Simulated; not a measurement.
# Yb2Ir4, a composed functional: a self-consistent calculation at fixed positions

Program: an electronic-structure code (development build), plane waves with its own PAW datasets. The cell matches entry 1537899 of the Crystallography Open Database, at 0.994 times its volume per atom.

## Input

Lengths are in Å, energies in eV and positions fractional. Keys for the starting density, mixing and convergence are left out.

```yaml
crystal:
  lattice:
    - [0.0, 3.73147476, 3.73147476]
    - [3.73147476, 0.0, 3.73147476]
    - [3.73147476, 3.73147476, 0.0]
  atoms:
    - { symbol: Yb, position: [0.0, 0.0, 0.0] }
    - { symbol: Yb, position: [0.25, 0.25, 0.25] }
    - { symbol: Ir, position: [0.625, 0.625, 0.625] }
    - { symbol: Ir, position: [0.125, 0.625, 0.625] }
    - { symbol: Ir, position: [0.625, 0.625, 0.125] }
    - { symbol: Ir, position: [0.625, 0.125, 0.625] }
kpoints:
  mp_grid: { grid: [4, 4, 4], shift: [0.0, 0.0, 0.0] }
magnetization:
  spin_polarized: false
scf:
  occupations: { method: fermi_dirac }
  lower_state_search: "off"
hamiltonian:
  pseudopotentials: { kind: paw }
  xc: { exchange: pbe, correlation: pbe }
basis:
  ecutwfc: 420
```

## Result

- Free energy: -75335.0101 eV per cell, -12555.8350 eV per atom (its zero depends on the PAW datasets)
- Energy extrapolated to zero smearing: -75334.8175 eV per cell
- Valence electrons: 116
- k-points at the start of the run: 8
- Spin: not polarised

Electrons near each atom are the smooth valence density's integral over a sphere (radii in Å: Yb 1.40, Ir 1.40). The spheres may overlap, only waves up to 11 Å⁻¹ are summed, and the values aren't ionic charges.

| Atom | Electrons |
|---|---|
| Yb 1 | 22.17 |
| Yb 2 | 22.17 |
| Ir 3 | 16.21 |
| Ir 4 | 16.21 |
| Ir 5 | 16.21 |
| Ir 6 | 16.21 |

Long-wave Fourier components of the smooth valence density, as its integral over the cell times exp(-iG·r), in electrons:

| h k l | d, Å | Re | Im |
|---|---|---|---|
| 0 0 1 | 4.309 | 1.18 | -1.18 |
| 0 1 0 | 4.309 | 1.18 | -1.18 |
| 1 0 0 | 4.309 | 1.18 | -1.18 |
| 1 1 1 | 4.309 | 1.18 | 1.18 |
| 0 1 -1 | 2.639 | 30.0 | 0.00 |
| 1 0 -1 | 2.639 | 30.0 | 0.00 |
| 1 1 2 | 2.639 | 30.0 | 0.00 |
| 1 2 1 | 2.639 | 30.0 | 0.00 |
| 1 -1 0 | 2.639 | 30.0 | 0.00 |
| 2 1 1 | 2.639 | 30.0 | 0.00 |
| 0 1 2 | 2.250 | 23.1 | 23.1 |
| 0 2 1 | 2.250 | 23.1 | 23.1 |
| 1 0 2 | 2.250 | 23.1 | 23.1 |
| 1 1 -1 | 2.250 | 23.1 | -23.1 |

This state isn't known to be the ground state.
